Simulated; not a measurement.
# PbCs2Cl6, PBE: a self-consistent calculation at fixed positions

Program: an electronic-structure code (development build), plane waves with its own PAW datasets. The cell matches entry 1010180 of the Crystallography Open Database, at 0.997 times its volume per atom.

## Input

Lengths are in Å, energies in eV and positions fractional. Keys for the starting density, mixing and convergence are left out.

```yaml
crystal:
  lattice:
    - [0.0, 5.202941, 5.202941]
    - [5.202941, 0.0, 5.202941]
    - [5.202941, 5.202941, 0.0]
  atoms:
    - { symbol: Pb, position: [0.0, 0.0, 0.0] }
    - { symbol: Cs, position: [0.25, 0.25, 0.25] }
    - { symbol: Cs, position: [0.75, 0.75, 0.75] }
    - { symbol: Cl, position: [0.76, 0.24, 0.24] }
    - { symbol: Cl, position: [0.24, 0.76, 0.24] }
    - { symbol: Cl, position: [0.24, 0.76, 0.76] }
    - { symbol: Cl, position: [0.76, 0.24, 0.76] }
    - { symbol: Cl, position: [0.24, 0.24, 0.76] }
    - { symbol: Cl, position: [0.76, 0.76, 0.24] }
kpoints:
  mp_grid: { grid: [3, 3, 3], shift: [0.0, 0.0, 0.0] }
magnetization:
  spin_polarized: false
scf:
  occupations: { method: fermi_dirac }
  lower_state_search: "off"
hamiltonian:
  pseudopotentials: { kind: paw }
  xc: pbe
basis:
  ecutwfc: 420
```

## Result

- Free energy: -29736.8497 eV per cell, -3304.0944 eV per atom (its zero depends on the PAW datasets)
- Energy extrapolated to zero smearing: -29736.8496 eV per cell
- Valence electrons: 74
- k-points at the start of the run: 4
- Spin: not polarised

Electrons near each atom are the smooth valence density's integral over a sphere (radii in Å: Pb 1.40, Cs 1.40, Cl 1.28). The spheres may overlap, only waves up to 11 Å⁻¹ are summed, and the values aren't ionic charges.

| Atom | Electrons |
|---|---|
| Pb 1 | 12.06 |
| Cs 2 | 6.69 |
| Cs 3 | 6.69 |
| Cl 4 | 6.21 |
| Cl 5 | 6.21 |
| Cl 6 | 6.21 |
| Cl 7 | 6.21 |
| Cl 8 | 6.21 |
| Cl 9 | 6.21 |

Long-wave Fourier components of the smooth valence density, as its integral over the cell times exp(-iG·r), in electrons:

| h k l | d, Å | Re | Im |
|---|---|---|---|
| 0 0 1 | 6.008 | 13.7 | 0.00 |
| 0 1 0 | 6.008 | 13.7 | 0.00 |
| 1 0 0 | 6.008 | 13.7 | 0.00 |
| 1 1 1 | 6.008 | 13.7 | 0.00 |
| 0 1 1 | 5.203 | 10.2 | 0.00 |
| 1 0 1 | 5.203 | 10.2 | 0.00 |
| 1 1 0 | 5.203 | 10.2 | 0.00 |
| 0 1 -1 | 3.679 | 8.36 | 0.00 |
| 1 0 -1 | 3.679 | 8.36 | 0.00 |
| 1 1 2 | 3.679 | 8.36 | 0.00 |
| 1 -1 0 | 3.679 | 8.36 | 0.00 |
| 1 2 1 | 3.679 | 8.36 | 0.00 |
| 2 1 1 | 3.679 | 8.36 | 0.00 |
| 0 1 2 | 3.138 | 7.24 | 0.00 |

This state isn't known to be the ground state.
